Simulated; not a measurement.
# Mo2F6, r2SCAN +U: a self-consistent calculation at fixed positions

Program: an electronic-structure code (development build), plane waves with its own PAW datasets. The cell is a known structure type with other elements put in, at an estimated volume. It was generated, and needn't be a real material.

## Input

Lengths are in Å, energies in eV and positions fractional. Keys for the starting density, mixing and convergence are left out.

```yaml
crystal:
  lattice:
    - [0.0, 4.07140865, 4.07140865]
    - [4.07140865, 0.0, 4.07140865]
    - [4.07140865, 4.07140865, 0.0]
  atoms:
    - { symbol: Mo, position: [0.0, 0.0, 0.0], spin: 3.0 }
    - { symbol: Mo, position: [0.5, 0.5, 0.5], spin: 3.0 }
    - { symbol: F, position: [0.75, 0.25, 0.25] }
    - { symbol: F, position: [0.25, 0.75, 0.75] }
    - { symbol: F, position: [0.25, 0.75, 0.25] }
    - { symbol: F, position: [0.75, 0.25, 0.75] }
    - { symbol: F, position: [0.25, 0.25, 0.75] }
    - { symbol: F, position: [0.75, 0.75, 0.25] }
kpoints:
  mp_grid: { grid: [4, 4, 4], shift: [0.0, 0.0, 0.0] }
magnetization:
  spin_polarized: true
scf:
  occupations: { method: fermi_dirac }
hamiltonian:
  pseudopotentials: { kind: paw }
  xc: r2scan
  hubbard:
    projectors: all-electron-ortho-atomic
    sites: [{ species: Mo, l: d, u_eff: 1.28 }]
basis:
  ecutwfc: 500
```

## Result

- Free energy: -14795.5811 eV per cell, -1849.4476 eV per atom (its zero depends on the PAW datasets)
- Energy extrapolated to zero smearing: -14795.5811 eV per cell
- Valence electrons: 70
- k-points at the start of the run: 36 (the crystal's symmetry wasn't imposed)
- Spin: collinear
- Total spin moment of the cell: about 0.0 μB

Electrons near each atom are the smooth valence density's integral over a sphere (radii in Å: Mo 1.40, F 0.96). The spheres may overlap, only waves up to 11 Å⁻¹ are summed, and the values aren't ionic charges. The spin moments are the program's own, from other spheres that don't overlap.

| Atom | Electrons | Spin moment, μB |
|---|---|---|
| Mo 1 | 12.70 | -1.69 |
| Mo 2 | 12.70 | 1.69 |
| F 3 | 6.80 | 0.00 |
| F 4 | 6.80 | 0.00 |
| F 5 | 6.80 | 0.00 |
| F 6 | 6.80 | 0.00 |
| F 7 | 6.80 | 0.00 |
| F 8 | 6.80 | 0.00 |

Long-wave Fourier components of the smooth valence density, as the integral over the cell of the density times exp(-iG·r), in electrons:

| h k l | d, Å | Re | Im |
|---|---|---|---|
| 0 1 1 | 4.071 | 31.5 | 0.00 |
| 1 0 1 | 4.071 | 31.5 | 0.00 |
| 1 1 0 | 4.071 | 31.5 | 0.00 |
| 0 1 -1 | 2.879 | 3.82 | 0.00 |
| 1 0 -1 | 2.879 | 3.82 | 0.00 |
| 1 1 2 | 2.879 | 3.82 | 0.00 |
| 1 2 1 | 2.879 | 3.82 | 0.00 |
| 1 -1 0 | 2.879 | 3.82 | 0.00 |
| 2 1 1 | 2.879 | 3.82 | 0.00 |
| 0 0 2 | 2.351 | -16.5 | 0.00 |
| 0 2 0 | 2.351 | -16.5 | 0.00 |
| 2 0 0 | 2.351 | -16.5 | 0.00 |
| 2 2 2 | 2.351 | -16.5 | 0.00 |
| 0 2 2 | 2.036 | 33.7 | 0.00 |

This state isn't known to be the ground state.
